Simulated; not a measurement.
# ScCu2, a composed functional: a self-consistent calculation at fixed positions

Program: an electronic-structure code (development build), plane waves with its own PAW datasets. The cell is a known structure type with other elements put in, at an estimated volume. It was generated, and needn't be a real material.

## Input

Lengths are in Å, energies in eV and positions fractional. Keys for the starting density, mixing and convergence are left out.

```yaml
crystal:
  lattice:
    - [0.0, 2.699028, 2.699028]
    - [2.699028, 0.0, 2.699028]
    - [2.699028, 2.699028, 0.0]
  atoms:
    - { symbol: Sc, position: [0.0, 0.0, 0.0] }
    - { symbol: Cu, position: [0.25, 0.25, 0.25] }
    - { symbol: Cu, position: [0.75, 0.75, 0.75] }
kpoints:
  mp_grid: { grid: [6, 6, 6], shift: [0.0, 0.0, 0.0] }
magnetization:
  spin_polarized: false
scf:
  occupations: { method: fermi_dirac }
  lower_state_search: "off"
hamiltonian:
  pseudopotentials: { kind: paw }
  xc: { exchange: { b88: 0.67, rpbe: 0.33 }, correlation: pbe }
basis:
  ecutwfc: 420
```

## Result

- Free energy: -15402.9993 eV per cell, -5134.3331 eV per atom (its zero depends on the PAW datasets)
- Energy extrapolated to zero smearing: -15402.9686 eV per cell
- Valence electrons: 49
- k-points at the start of the run: 16
- Spin: not polarised

Electrons near each atom are the smooth valence density's integral over a sphere (radii in Å: Sc 1.40, Cu 1.40). The spheres may overlap, only waves up to 11 Å⁻¹ are summed, and the values aren't ionic charges.

| Atom | Electrons |
|---|---|
| Sc 1 | 10.47 |
| Cu 2 | 19.16 |
| Cu 3 | 19.16 |

Long-wave Fourier components of the smooth valence density, as its integral over the cell times exp(-iG·r), in electrons:

| h k l | d, Å | Re | Im |
|---|---|---|---|
| 0 1 0 | 3.117 | 6.56 | 0.00 |
| 1 0 0 | 3.117 | 6.56 | 0.00 |
| 1 1 1 | 3.117 | 6.56 | 0.00 |
| 0 0 1 | 3.117 | 6.56 | 0.00 |
| 0 1 1 | 2.699 | -21.8 | 0.00 |
| 1 0 1 | 2.699 | -21.8 | 0.00 |
| 1 1 0 | 2.699 | -21.8 | 0.00 |
| 1 -1 0 | 1.909 | 25.7 | 0.00 |
| 0 1 -1 | 1.909 | 25.7 | 0.00 |
| 1 0 -1 | 1.909 | 25.7 | 0.00 |
| 1 1 2 | 1.909 | 25.7 | 0.00 |
| 1 2 1 | 1.909 | 25.7 | 0.00 |
| 2 1 1 | 1.909 | 25.7 | 0.00 |
| 0 1 2 | 1.628 | 2.84 | 0.00 |

This state isn't known to be the ground state.
